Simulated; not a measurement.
# H8Na2Ga2, a composed functional: a self-consistent calculation at fixed positions

Program: an electronic-structure code (development build), plane waves with its own PAW datasets. The cell is strained, with displaced atoms. It was generated, and needn't be a real material.

## Input

Lengths are in Å, energies in eV and positions fractional. Keys for the starting density, mixing and convergence are left out.

```yaml
crystal:
  lattice:
    - [3.424138, 3.21042, 0.006246]
    - [3.377043, -3.159193, 0.006259]
    - [-0.012544, 1.3e-05, -7.105963]
  atoms:
    - { symbol: H, position: [0.180088, 0.207749, 0.751949] }
    - { symbol: H, position: [0.832838, 0.807867, 0.248499] }
    - { symbol: H, position: [0.202578, 0.176603, 0.248622] }
    - { symbol: H, position: [0.802276, 0.821343, 0.748952] }
    - { symbol: H, position: [0.692307, 0.314668, 0.574261] }
    - { symbol: H, position: [0.312402, 0.697517, 0.070299] }
    - { symbol: H, position: [0.30931, 0.688227, 0.423877] }
    - { symbol: H, position: [0.69114, 0.304221, 0.922149] }
    - { symbol: Na, position: [0.346453, 0.650418, 0.750846] }
    - { symbol: Na, position: [0.641868, 0.35269, 0.250019] }
    - { symbol: Ga, position: [0.844897, 0.158901, 0.74826] }
    - { symbol: Ga, position: [0.163209, 0.836787, 0.247362] }
kpoints:
  mp_grid: { grid: [4, 4, 3], shift: [0.5, 0.0, 0.0] }
magnetization:
  spin_polarized: false
scf:
  occupations: { method: fermi_dirac, width: 0.0213 }
  lower_state_search: "off"
hamiltonian:
  pseudopotentials: { kind: paw }
  xc: { exchange: { pbe: 0.54, rpbe: 0.46 }, correlation: pbe }
basis:
  ecutwfc: 420
```

## Result

- Free energy: -10674.9358 eV per cell, -889.5780 eV per atom (its zero depends on the PAW datasets)
- Energy extrapolated to zero smearing: -10674.9358 eV per cell
- Valence electrons: 52
- k-points at the start of the run: 24
- Spin: not polarised

Electrons near each atom are the smooth valence density's integral over a sphere (radii in Å: H 0.66, Na 1.40, Ga 1.40). The spheres may overlap, only waves up to 11 Å⁻¹ are summed, and the values aren't ionic charges.

| Atom | Electrons |
|---|---|
| H 1 | 0.69 |
| H 2 | 0.70 |
| H 3 | 0.69 |
| H 4 | 0.69 |
| H 5 | 0.70 |
| H 6 | 0.71 |
| H 7 | 0.70 |
| H 8 | 0.70 |
| Na 9 | 8.22 |
| Na 10 | 8.20 |
| Ga 11 | 12.60 |
| Ga 12 | 12.64 |

Long-wave Fourier components of the smooth valence density, as the integral over the cell of the density times exp(-iG·r), in electrons:

| h k l | d, Å | Re | Im |
|---|---|---|---|
| 0 0 1 | 7.106 | 0.14 | 0.03 |
| 1 0 0 | 4.684 | 2.72 | -0.67 |
| 0 1 0 | 4.614 | 2.55 | 0.22 |
| 1 0 -1 | 3.915 | 7.23 | -1.14 |
| 1 0 1 | 3.906 | -7.24 | 0.53 |
| 0 1 -1 | 3.874 | -7.13 | 0.04 |
| 0 1 1 | 3.866 | 7.32 | 0.51 |
| 0 0 2 | 3.553 | -35.1 | -0.42 |
| 1 1 0 | 3.400 | 34.1 | 0.21 |
| 1 -1 0 | 3.184 | -11.1 | 0.10 |
| 1 1 -1 | 3.071 | -0.24 | 0.05 |
| 1 1 1 | 3.063 | 0.41 | -0.07 |
| 1 -1 1 | 2.906 | -28.3 | -0.15 |
| 1 -1 -1 | 2.906 | 28.2 | -0.18 |

This state isn't known to be the ground state.
